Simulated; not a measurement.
# MoBr2, r2SCAN: a self-consistent calculation at fixed positions

Program: an electronic-structure code (development build), plane waves with its own PAW datasets. The cell is a known structure type with other elements put in, at an estimated volume. It was generated, and needn't be a real material.

## Input

Lengths are in Å, energies in eV and positions fractional. Keys for the starting density, mixing and convergence are left out.

```yaml
crystal:
  lattice:
    - [3.896284, 0.0, 0.0]
    - [-1.948142, 3.374286, 0.0]
    - [0.0, 0.0, 6.425019]
  atoms:
    - { symbol: Mo, position: [0.0, 0.0, 0.0] }
    - { symbol: Br, position: [0.6667, 0.3333, 0.2381] }
    - { symbol: Br, position: [0.3333, 0.6667, 0.7619] }
kpoints:
  mp_grid: { grid: [5, 5, 3], shift: [0.0, 0.0, 0.5] }
magnetization:
  spin_polarized: false
scf:
  occupations: { method: gaussian, width: 0.0245 }
  lower_state_search: "off"
hamiltonian:
  pseudopotentials: { kind: paw }
  xc: r2scan
basis:
  ecutwfc: 500
```

## Result

- Free energy: -10553.1721 eV per cell, -3517.7240 eV per atom (its zero depends on the PAW datasets)
- Energy extrapolated to zero smearing: -10553.1683 eV per cell
- Valence electrons: 28
- k-points at the start of the run: 24
- Spin: not polarised

Electrons near each atom are the smooth valence density's integral over a sphere (radii in Å: Mo 1.40, Br 1.40). The spheres may overlap, only waves up to 11 Å⁻¹ are summed, and the values aren't ionic charges.

| Atom | Electrons |
|---|---|
| Mo 1 | 12.31 |
| Br 2 | 6.13 |
| Br 3 | 6.13 |

Long-wave Fourier components of the smooth valence density, as its integral over the cell times exp(-iG·r), in electrons:

| h k l | d, Å | Re | Im |
|---|---|---|---|
| 0 0 1 | 6.425 | 12.9 | 0.00 |
| 0 1 0 | 3.374 | 5.15 | 0.00 |
| 1 0 0 | 3.374 | 5.15 | 0.00 |
| 1 -1 0 | 3.374 | 5.15 | 0.00 |
| 0 0 2 | 3.212 | 1.90 | 0.00 |
| 0 1 1 | 2.987 | 2.59 | 0.00 |
| 0 1 -1 | 2.987 | 12.3 | 0.00 |
| 1 0 1 | 2.987 | 12.3 | 0.00 |
| 1 0 -1 | 2.987 | 2.59 | 0.00 |
| 1 -1 1 | 2.987 | 2.59 | 0.00 |
| 1 -1 -1 | 2.987 | 12.3 | 0.00 |
| 0 1 2 | 2.327 | 6.71 | 0.00 |
| 0 1 -2 | 2.327 | 7.44 | 0.00 |
| 1 0 2 | 2.327 | 7.44 | 0.00 |

This state isn't known to be the ground state.
